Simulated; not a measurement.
# Fe4C4O12, PBE +U: a self-consistent calculation at fixed positions

Program: an electronic-structure code (development build), plane waves with its own PAW datasets. The cell matches entry 9015534 of the Crystallography Open Database, at 0.986 times its volume per atom.

## Input

Lengths are in Å, energies in eV and positions fractional. Keys for the starting density, mixing and convergence are left out.

```yaml
crystal:
  lattice:
    - [0.0, 2.69724885, 10.23795674]
    - [-2.33588789, -1.34862442, 10.23795674]
    - [2.33588789, -1.34862442, 10.23795674]
  atoms:
    - { symbol: Fe, position: [0.0, 0.0, 0.0], spin: 4.0 }
    - { symbol: Fe, position: [0.5, 0.5, 0.5], spin: 4.0 }
    - { symbol: Fe, position: [0.25, 0.25, 0.25], spin: -4.0 }
    - { symbol: Fe, position: [0.75, 0.75, 0.75], spin: -4.0 }
    - { symbol: C, position: [0.125, 0.125, 0.125] }
    - { symbol: C, position: [0.625, 0.625, 0.625] }
    - { symbol: C, position: [0.375, 0.375, 0.375] }
    - { symbol: C, position: [0.875, 0.875, 0.875] }
    - { symbol: O, position: [0.125, 0.8505, 0.3995] }
    - { symbol: O, position: [0.625, 0.3505, 0.8995] }
    - { symbol: O, position: [0.3995, 0.125, 0.8505] }
    - { symbol: O, position: [0.8995, 0.625, 0.3505] }
    - { symbol: O, position: [0.3505, 0.8995, 0.625] }
    - { symbol: O, position: [0.8505, 0.3995, 0.125] }
    - { symbol: O, position: [0.375, 0.6495, 0.1005] }
    - { symbol: O, position: [0.875, 0.1495, 0.6005] }
    - { symbol: O, position: [0.1005, 0.375, 0.6495] }
    - { symbol: O, position: [0.6005, 0.875, 0.1495] }
    - { symbol: O, position: [0.1495, 0.6005, 0.875] }
    - { symbol: O, position: [0.6495, 0.1005, 0.375] }
kpoints:
  mp_grid: { grid: [5, 5, 5], shift: [0.0, 0.0, 0.0] }
magnetization:
  spin_polarized: true
scf:
  occupations: { method: fermi_dirac }
hamiltonian:
  pseudopotentials: { kind: paw }
  xc: pbe
  hubbard:
    projectors: all-electron-ortho-atomic
    sites: [{ species: Fe, l: d, u_eff: 6.53 }]
basis:
  ecutwfc: 420
```

## Result

- Free energy: -25724.9068 eV per cell, -1286.2453 eV per atom (its zero depends on the PAW datasets)
- Energy extrapolated to zero smearing: -25724.9068 eV per cell
- Valence electrons: 152
- k-points at the start of the run: 63 (the crystal's symmetry wasn't imposed)
- Spin: collinear
- Total spin moment of the cell: about 0.0 μB

Electrons near each atom are the smooth valence density's integral over a sphere (radii in Å: Fe 1.40, C 1.06, O 0.95). The spheres may overlap, only waves up to 11 Å⁻¹ are summed, and the values aren't ionic charges. The spin moments are the program's own, from other spheres that don't overlap.

| Atom | Electrons | Spin moment, μB |
|---|---|---|
| Fe 1 | 15.27 | 3.51 |
| Fe 2 | 15.27 | 3.51 |
| Fe 3 | 15.27 | -3.51 |
| Fe 4 | 15.27 | -3.51 |
| C 5 | 6.01 | 0.00 |
| C 6 | 6.01 | 0.00 |
| C 7 | 6.01 | 0.00 |
| C 8 | 6.01 | 0.00 |
| O 9 | 6.01 | 0.00 |
| O 10 | 6.01 | 0.00 |
| O 11 | 6.01 | 0.00 |
| O 12 | 6.01 | 0.00 |
| O 13 | 6.01 | 0.00 |
| O 14 | 6.01 | 0.00 |
| O 15 | 6.01 | 0.00 |
| O 16 | 6.01 | 0.00 |
| O 17 | 6.01 | 0.00 |
| O 18 | 6.01 | 0.00 |
| O 19 | 6.01 | 0.00 |
| O 20 | 6.01 | 0.00 |

Long-wave Fourier components of the smooth valence density, as its integral over the cell times exp(-iG·r), in electrons:

| h k l | d, Å | Re | Im |
|---|---|---|---|
| 0 1 0 | 4.011 | 0.00 | 0.03 |
| 1 1 0 | 3.912 | -0.03 | 0.00 |
| 1 0 1 | 3.912 | 0.06 | 0.00 |
| 0 1 1 | 3.912 | -0.03 | 0.00 |
| 1 2 1 | 3.579 | 26.0 | 0.00 |
| 1 1 2 | 3.579 | 26.1 | 0.00 |
| 2 1 1 | 3.579 | 25.9 | 0.00 |
| 2 2 1 | 3.379 | 0.00 | 0.08 |
| 2 1 2 | 3.379 | 0.00 | -0.03 |
| 1 2 2 | 3.379 | 0.00 | -0.05 |
| 2 3 2 | 2.974 | 0.00 | -0.10 |
| 2 2 3 | 2.974 | 0.00 | 0.12 |
| 3 3 2 | 2.785 | 62.3 | 0.00 |
| 3 2 3 | 2.785 | 62.4 | 0.00 |

This state isn't known to be the ground state.
